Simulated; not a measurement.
# PtPd2Ti3Ge3, a composed functional: a self-consistent calculation at fixed positions

Program: an electronic-structure code (development build), plane waves with its own PAW datasets. The cell is a crystal's, with a point defect. It was generated, and needn't be a real material.

## Input

Lengths are in Å, energies in eV and positions fractional. Keys for the starting density, mixing and convergence are left out.

```yaml
crystal:
  lattice:
    - [6.693137, 0.082717, -0.034292]
    - [-3.274934, 5.743863, -0.049918]
    - [-0.019215, -0.043391, 3.670943]
  atoms:
    - { symbol: Pt, position: [0.262708, 0.003169, 0.498771] }
    - { symbol: Pd, position: [0.746149, 0.736836, 0.490848] }
    - { symbol: Pd, position: [0.994971, 0.249708, 0.494578] }
    - { symbol: Ti, position: [0.579239, 0.99601, 0.991181] }
    - { symbol: Ti, position: [0.413003, 0.406585, 0.001438] }
    - { symbol: Ti, position: [0.001584, 0.594333, 0.002402] }
    - { symbol: Ge, position: [0.336611, 0.66558, 0.520266] }
    - { symbol: Ge, position: [0.671719, 0.340722, 0.491745] }
    - { symbol: Ge, position: [0.991928, 0.003017, 0.003743] }
kpoints:
  mp_grid: { grid: [3, 3, 5], shift: [0.5, 0.5, 0.0] }
magnetization:
  spin_polarized: false
scf:
  occupations: { method: fermi_dirac, width: 0.0113 }
  lower_state_search: "off"
hamiltonian:
  pseudopotentials: { kind: paw }
  xc: { exchange: rpbe, correlation: pbe }
basis:
  ecutwfc: 420
```

## Result

- Free energy: -46918.0903 eV per cell, -5213.1211 eV per atom (its zero depends on the PAW datasets)
- Energy extrapolated to zero smearing: -46918.0894 eV per cell
- Valence electrons: 132
- k-points at the start of the run: 23
- Spin: not polarised

Electrons near each atom are the smooth valence density's integral over a sphere (radii in Å: Pt 1.40, Pd 1.40, Ti 1.40, Ge 1.40). The spheres may overlap, only waves up to 11 Å⁻¹ are summed, and the values aren't ionic charges.

| Atom | Electrons |
|---|---|
| Pt 1 | 17.19 |
| Pd 2 | 17.58 |
| Pd 3 | 17.56 |
| Ti 4 | 10.80 |
| Ti 5 | 10.80 |
| Ti 6 | 10.77 |
| Ge 7 | 13.36 |
| Ge 8 | 13.42 |
| Ge 9 | 13.50 |

Long-wave Fourier components of the smooth valence density, as its integral over the cell times exp(-iG·r), in electrons:

| h k l | d, Å | Re | Im |
|---|---|---|---|
| 1 0 0 | 5.854 | 6.82 | 1.26 |
| 0 1 0 | 5.783 | 6.91 | -0.03 |
| 1 -1 0 | 5.731 | 7.63 | -0.60 |
| 0 0 1 | 3.670 | -24.8 | -0.51 |
| 1 1 0 | 3.377 | 7.28 | -11.3 |
| 2 -1 0 | 3.346 | 9.17 | 12.6 |
| 1 -2 0 | 3.305 | 5.77 | -7.50 |
| 1 0 -1 | 3.139 | 1.40 | 0.10 |
| 0 1 -1 | 3.132 | 6.21 | 0.22 |
| 1 -1 1 | 3.095 | 1.67 | -1.68 |
| 1 -1 -1 | 3.087 | 4.73 | 1.49 |
| 1 0 1 | 3.081 | 5.29 | -2.82 |
| 0 1 1 | 3.067 | 3.77 | 0.12 |
| 2 0 0 | 2.927 | 3.46 | 3.58 |

This state isn't known to be the ground state.
